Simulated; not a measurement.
# Ca2CuO2Co, PBE +U: a self-consistent calculation at fixed positions

Program: an electronic-structure code (development build), plane waves with its own PAW datasets. The cell is a crystal's, with a point defect. It was generated, and needn't be a real material.

## Input

Lengths are in Å, energies in eV and positions fractional. Keys for the starting density, mixing and convergence are left out.

```yaml
crystal:
  lattice:
    - [-0.020138, -0.088559, 3.283072]
    - [0.014668, -3.884981, 0.102689]
    - [6.147022, 1.963017, -1.730694]
  atoms:
    - { symbol: Ca, position: [0.665731, 0.158364, 0.30699] }
    - { symbol: Ca, position: [0.341799, 0.855516, 0.701168] }
    - { symbol: Cu, position: [0.003749, 0.497848, 0.993421], spin: 1.0 }
    - { symbol: O, position: [0.833716, 0.349261, 0.676265] }
    - { symbol: Co, position: [0.157225, 0.658398, 0.315369], spin: 3.0 }
    - { symbol: O, position: [0.996938, 0.992014, 0.000965] }
kpoints:
  mp_grid: { grid: [6, 5, 3], shift: [0.5, 0.5, 0.5] }
magnetization:
  spin_polarized: true
scf:
  occupations: { method: gaussian, width: 0.0372 }
  lower_state_search: full
hamiltonian:
  pseudopotentials: { kind: paw }
  xc: pbe
  hubbard:
    projectors: all-electron-ortho-atomic
    sites:
      - { species: Co, l: d, u_eff: 1.69 }
      - { species: Cu, l: d, u_eff: 3.13 }
      - { species: O, l: p, u_eff: 0.0 }
    v: [{ species: [Co, O], l: [d, p], v: 1.55, r_cut: 3.245 }]
basis:
  ecutwfc: 420
```

## Result

- Free energy: -16517.4444 eV per cell, -2752.9074 eV per atom (its zero depends on the PAW datasets)
- Energy extrapolated to zero smearing: -16517.4442 eV per cell
- Valence electrons: 68
- k-points at the start of the run: 45
- Spin: collinear
- Total spin moment of the cell: about 1.1 μB

Electrons near each atom are the smooth valence density's integral over a sphere (radii in Å: Ca 1.40, Cu 1.40, O 0.95, Co 1.39). The spheres may overlap, only waves up to 11 Å⁻¹ are summed, and the values aren't ionic charges. The spin moments are the program's own, from other spheres that don't overlap.

| Atom | Electrons | Spin moment, μB |
|---|---|---|
| Ca 1 | 8.98 | -0.02 |
| Ca 2 | 8.66 | 0.01 |
| Cu 3 | 19.52 | 0.04 |
| O 4 | 5.64 | -0.01 |
| Co 5 | 17.16 | 0.94 |
| O 6 | 5.65 | 0.01 |

Long-wave Fourier components of the smooth valence density, as its integral over the cell times exp(-iG·r), in electrons:

| h k l | d, Å | Re | Im |
|---|---|---|---|
| 0 0 1 | 6.144 | 8.93 | -8.57 |
| 0 1 0 | 3.709 | -13.6 | 7.22 |
| 0 1 -1 | 3.692 | -13.1 | -6.49 |
| 1 0 -1 | 3.179 | 21.7 | 6.10 |
| 1 0 0 | 3.159 | 22.8 | -6.87 |
| 0 0 2 | 3.072 | -1.49 | 7.34 |
| 0 1 1 | 2.829 | -3.66 | 1.55 |
| 0 1 -2 | 2.806 | -3.53 | -0.97 |
| 1 0 -2 | 2.576 | 11.1 | 0.45 |
| 1 1 -1 | 2.574 | -34.9 | 1.60 |
| 1 0 1 | 2.544 | 11.4 | -1.96 |
| 1 -1 0 | 2.441 | -33.5 | -0.28 |
| 1 1 -2 | 2.377 | -0.54 | -5.51 |
| 1 1 0 | 2.370 | 0.24 | 6.88 |

This state isn't known to be the ground state.
